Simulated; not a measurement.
# SrBr2, PBE: a self-consistent calculation at fixed positions

Program: an electronic-structure code (development build), plane waves with its own PAW datasets. The cell is a known structure type with other elements put in, then strained and with its atoms displaced. It was generated, and needn't be a real material.

## Input

Lengths are in Å, energies in eV and positions fractional. Keys for the starting density, mixing and convergence are left out.

```yaml
crystal:
  lattice:
    - [-0.00749, 3.740315, 3.764114]
    - [3.891476, -0.002505, 3.759128]
    - [3.813059, 3.656913, 0.075912]
  atoms:
    - { symbol: Sr, position: [0.987198, 0.038486, 0.044509] }
    - { symbol: Br, position: [0.296721, 0.231209, 0.247865] }
    - { symbol: Br, position: [0.729075, 0.898463, 0.640131] }
kpoints:
  mp_grid: { grid: [4, 4, 4], shift: [0.5, 0.0, 0.0] }
magnetization:
  spin_polarized: false
scf:
  occupations: { method: fermi_dirac }
  lower_state_search: "off"
hamiltonian:
  pseudopotentials: { kind: paw }
  xc: pbe
basis:
  ecutwfc: 420
```

## Result

- Free energy: -9115.9085 eV per cell, -3038.6362 eV per atom (its zero depends on the PAW datasets)
- Energy extrapolated to zero smearing: -9115.9085 eV per cell
- Valence electrons: 24
- k-points at the start of the run: 32
- Spin: not polarised

Electrons near each atom are the smooth valence density's integral over a sphere (radii in Å: Sr 1.40, Br 1.40). The spheres may overlap, only waves up to 11 Å⁻¹ are summed, and the values aren't ionic charges.

| Atom | Electrons |
|---|---|
| Sr 1 | 8.06 |
| Br 2 | 6.14 |
| Br 3 | 6.21 |

Long-wave Fourier components of the smooth valence density, as its integral over the cell times exp(-iG·r), in electrons:

| h k l | d, Å | Re | Im |
|---|---|---|---|
| 1 0 0 | 4.377 | 4.46 | 0.68 |
| 0 1 0 | 4.365 | 10.6 | -3.43 |
| 1 1 1 | 4.365 | 6.06 | -2.78 |
| 0 0 1 | 4.248 | 3.18 | -2.81 |
| 0 1 1 | 3.855 | -3.16 | -2.55 |
| 1 1 0 | 3.723 | -1.10 | 2.72 |
| 1 0 1 | 3.699 | -0.98 | -3.01 |
| 1 2 1 | 2.704 | 6.71 | -4.73 |
| 1 -1 0 | 2.700 | 7.18 | 2.42 |
| 2 1 1 | 2.653 | 7.93 | -2.33 |
| 1 0 -1 | 2.652 | 7.59 | -0.50 |
| 1 1 2 | 2.639 | 6.90 | -1.68 |
| 0 1 -1 | 2.595 | 5.85 | -1.75 |
| 0 2 1 | 2.330 | 0.61 | -1.45 |

This state isn't known to be the ground state.
